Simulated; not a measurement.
# In4Ni2O8, PBE +U: a self-consistent calculation at fixed positions

Program: an electronic-structure code (development build), plane waves with its own PAW datasets. The cell is a known structure type with other elements put in, at an estimated volume. It was generated, and needn't be a real material.

## Input

Lengths are in Å, energies in eV and positions fractional. Keys for the starting density, mixing and convergence are left out.

```yaml
crystal:
  lattice:
    - [3.63430122, 3.63430122, 0.0]
    - [-3.63430122, 3.63430122, 0.0]
    - [1.81715061, 1.81715061, -5.95250585]
  atoms:
    - { symbol: In, position: [0.35538, 0.0, 0.28924] }
    - { symbol: In, position: [0.85538, 0.5, 0.28924] }
    - { symbol: In, position: [0.14462, 0.5, 0.71076] }
    - { symbol: In, position: [0.64462, 0.0, 0.71076] }
    - { symbol: Ni, position: [0.0, 0.0, 0.0], spin: 2.0 }
    - { symbol: Ni, position: [0.5, 0.5, 0.0], spin: 2.0 }
    - { symbol: O, position: [0.25, 0.25, 0.0] }
    - { symbol: O, position: [0.75, 0.75, 0.0] }
    - { symbol: O, position: [0.25, 0.75, 0.0] }
    - { symbol: O, position: [0.75, 0.25, 0.0] }
    - { symbol: O, position: [0.1579, 0.0, 0.6842] }
    - { symbol: O, position: [0.6579, 0.5, 0.6842] }
    - { symbol: O, position: [0.3421, 0.5, 0.3158] }
    - { symbol: O, position: [0.8421, 0.0, 0.3158] }
kpoints:
  mp_grid: { grid: [4, 4, 3], shift: [0.0, 0.5, 0.5] }
magnetization:
  spin_polarized: true
scf:
  occupations: { method: fermi_dirac, width: 0.0247 }
hamiltonian:
  pseudopotentials: { kind: paw }
  xc: pbe
  hubbard:
    projectors: all-electron-ortho-atomic
    sites: [{ species: Ni, l: d, u: 4.97, j: 0.7 }]
    double_counting: amf
basis:
  ecutwfc: 420
```

## Result

- Free energy: -38603.8566 eV per cell, -2757.4183 eV per atom (its zero depends on the PAW datasets)
- Energy extrapolated to zero smearing: -38603.8550 eV per cell
- Valence electrons: 136
- k-points at the start of the run: 14
- Spin: collinear
- Total spin moment of the cell: about 2.2 μB

Electrons near each atom are the smooth valence density's integral over a sphere (radii in Å: In 1.40, Ni 1.38, O 0.95). The spheres may overlap, only waves up to 11 Å⁻¹ are summed, and the values aren't ionic charges. The spin moments are the program's own, from other spheres that don't overlap.

| Atom | Electrons | Spin moment, μB |
|---|---|---|
| In 1 | 11.26 | 0.00 |
| In 2 | 11.26 | 0.00 |
| In 3 | 11.26 | 0.00 |
| In 4 | 11.26 | 0.00 |
| Ni 5 | 19.57 | 1.03 |
| Ni 6 | 19.57 | 1.03 |
| O 7 | 5.76 | -0.02 |
| O 8 | 5.76 | -0.02 |
| O 9 | 5.76 | -0.02 |
| O 10 | 5.76 | -0.02 |
| O 11 | 5.60 | 0.00 |
| O 12 | 5.60 | 0.00 |
| O 13 | 5.60 | 0.00 |
| O 14 | 5.60 | 0.00 |

Long-wave Fourier components of the smooth valence density, as its integral over the cell times exp(-iG·r), in electrons:

| h k l | d, Å | Re | Im |
|---|---|---|---|
| 0 0 1 | 5.952 | 35.6 | 0.00 |
| 1 1 0 | 3.476 | 18.4 | 0.00 |
| 1 1 1 | 3.476 | 18.4 | 0.00 |
| 1 -1 0 | 3.476 | 18.4 | 0.00 |
| 1 -1 1 | 3.476 | 18.4 | 0.00 |
| 0 0 2 | 2.976 | 6.21 | 0.00 |
| 1 1 2 | 2.680 | 33.7 | 0.00 |
| 1 1 -1 | 2.680 | 33.7 | 0.00 |
| 1 -1 2 | 2.680 | 33.7 | 0.00 |
| 1 -1 -1 | 2.680 | 33.7 | 0.00 |
| 0 2 0 | 2.570 | 50.6 | 0.00 |
| 2 0 1 | 2.570 | 50.6 | 0.00 |
| 0 2 1 | 2.359 | -3.04 | 0.00 |
| 0 2 -1 | 2.359 | -3.04 | 0.00 |

This state isn't known to be the ground state.
